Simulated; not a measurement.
# La3Mg3Au2, PBE: a self-consistent calculation at fixed positions

Program: an electronic-structure code (development build), plane waves with its own PAW datasets. The cell is a crystal's, with a point defect. It was generated, and needn't be a real material.

## Input

Lengths are in Å, energies in eV and positions fractional. Keys for the starting density, mixing and convergence are left out.

```yaml
crystal:
  lattice:
    - [7.816758, -0.084345, 0.033914]
    - [-3.981424, 6.841523, -0.079202]
    - [0.018505, -0.039218, 4.29298]
  atoms:
    - { symbol: La, position: [0.589837, 0.006118, 0.03124] }
    - { symbol: La, position: [0.389357, 0.390489, 0.993208] }
    - { symbol: La, position: [0.979778, 0.568666, 0.988273] }
    - { symbol: Mg, position: [0.236241, 0.013298, 0.515586] }
    - { symbol: Mg, position: [0.779736, 0.759427, 0.477557] }
    - { symbol: Mg, position: [0.995248, 0.228253, 0.513882] }
    - { symbol: Au, position: [0.333359, 0.664474, 0.507556] }
    - { symbol: Au, position: [0.680407, 0.310586, 0.49566] }
kpoints:
  mp_grid: { grid: [3, 3, 4], shift: [0.0, 0.0, 0.5] }
magnetization:
  spin_polarized: false
scf:
  occupations: { method: fermi_dirac }
  lower_state_search: "off"
hamiltonian:
  pseudopotentials: { kind: paw }
  xc: pbe
basis:
  ecutwfc: 420
```

## Result

- Free energy: -50823.7077 eV per cell, -6352.9635 eV per atom (its zero depends on the PAW datasets)
- Energy extrapolated to zero smearing: -50823.5705 eV per cell
- Valence electrons: 101
- k-points at the start of the run: 18
- Spin: not polarised

Electrons near each atom are the smooth valence density's integral over a sphere (radii in Å: La 1.40, Mg 1.40, Au 1.40). The spheres may overlap, only waves up to 11 Å⁻¹ are summed, and the values aren't ionic charges.

| Atom | Electrons |
|---|---|
| La 1 | 8.21 |
| La 2 | 8.17 |
| La 3 | 8.20 |
| Mg 4 | 8.90 |
| Mg 5 | 8.85 |
| Mg 6 | 8.94 |
| Au 7 | 17.84 |
| Au 8 | 17.93 |

Long-wave Fourier components of the smooth valence density, as its integral over the cell times exp(-iG·r), in electrons:

| h k l | d, Å | Re | Im |
|---|---|---|---|
| 1 -1 0 | 6.839 | -14.8 | 1.21 |
| 0 1 0 | 6.797 | -10.3 | -4.15 |
| 1 0 0 | 6.714 | -9.62 | 1.00 |
| 0 0 1 | 4.292 | -35.1 | 0.16 |
| 1 -2 0 | 3.957 | 14.8 | -8.01 |
| 2 -1 0 | 3.908 | 16.9 | -3.72 |
| 1 1 0 | 3.884 | 12.8 | -2.21 |
| 1 -1 1 | 3.663 | 2.41 | -1.36 |
| 0 1 -1 | 3.659 | -1.63 | 1.21 |
| 1 0 -1 | 3.619 | -3.70 | -1.98 |
| 1 0 1 | 3.613 | 2.96 | 0.92 |
| 1 -1 -1 | 3.609 | 2.76 | -1.04 |
| 0 1 1 | 3.600 | 0.08 | -0.71 |
| 2 -2 0 | 3.420 | -5.35 | -0.70 |

This state isn't known to be the ground state.
